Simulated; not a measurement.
# Se4Sb2Tl2, PBE0: a self-consistent calculation at fixed positions

Program: an electronic-structure code (development build), plane waves with its own PAW datasets. The cell is strained, with displaced atoms. It was generated, and needn't be a real material.

## Input

Lengths are in Å, energies in eV and positions fractional. Keys for the starting density, mixing and convergence are left out.

```yaml
crystal:
  lattice:
    - [4.193541, -0.028991, -0.035987]
    - [-0.03121, 4.540766, -0.012412]
    - [-0.103312, -0.0331, 11.950252]
  atoms:
    - { symbol: Se, position: [0.978232, 0.488865, 0.288437] }
    - { symbol: Se, position: [0.49981, 0.53654, 0.765163] }
    - { symbol: Se, position: [0.98977, 0.509468, 0.736948] }
    - { symbol: Se, position: [0.516618, 0.525769, 0.240315] }
    - { symbol: Sb, position: [0.994535, 0.976472, 0.006332] }
    - { symbol: Sb, position: [0.501754, 0.988173, 0.507712] }
    - { symbol: Tl, position: [0.453897, 0.483462, 0.012551] }
    - { symbol: Tl, position: [0.019494, 0.486386, 0.514007] }
kpoints:
  mp_grid: { grid: [3, 3, 1], shift: [0, 0, 0] }
magnetization:
  spin_polarized: false
scf:
  occupations: { method: fermi_dirac }
hamiltonian:
  pseudopotentials: { kind: paw }
  xc: pbe0
basis:
  ecutwfc: 420
```

## Result

The hybrid ran on the mesh above. Its free energy and density were then corrected to a 4×4×2 mesh, by adding the change that a PBE run showed between the two meshes.

- Free energy: -57738.9863 eV per cell, -7217.3733 eV per atom (its zero depends on the PAW datasets)
- Valence electrons: 120
- k-points at the start of the run: 5
- Spin: not polarised

Electrons near each atom are the smooth valence density's integral over a sphere (radii in Å: Se 1.40, Sb 1.40, Tl 1.40). The spheres may overlap, only waves up to 11 Å⁻¹ are summed, and the values aren't ionic charges.

| Atom | Electrons |
|---|---|
| Se 1 | 15.52 |
| Se 2 | 15.54 |
| Se 3 | 15.60 |
| Se 4 | 15.52 |
| Sb 5 | 12.91 |
| Sb 6 | 12.92 |
| Tl 7 | 11.30 |
| Tl 8 | 11.35 |

Long-wave Fourier components of the smooth valence density, as its integral over the cell times exp(-iG·r), in electrons:

| h k l | d, Å | Re | Im |
|---|---|---|---|
| 0 0 1 | 11.949 | -2.54 | 0.61 |
| 0 0 2 | 5.974 | -8.13 | -0.57 |
| 0 1 0 | 4.540 | -48.5 | 5.75 |
| 0 1 -1 | 4.252 | 4.56 | 1.38 |
| 0 1 1 | 4.236 | -0.38 | 0.99 |
| 1 0 0 | 4.193 | 0.20 | 0.65 |
| 0 0 3 | 3.983 | 5.66 | -1.99 |
| 1 0 -1 | 3.978 | -3.75 | -2.44 |
| 1 0 1 | 3.935 | 0.46 | -0.72 |
| 0 1 -2 | 3.625 | 49.5 | -0.43 |
| 0 1 2 | 3.605 | 49.7 | -7.30 |
| 1 0 -2 | 3.460 | 2.47 | -8.80 |
| 1 0 2 | 3.404 | 0.55 | -3.36 |
| 1 -1 0 | 3.102 | -0.18 | 3.55 |

This state isn't known to be the ground state.
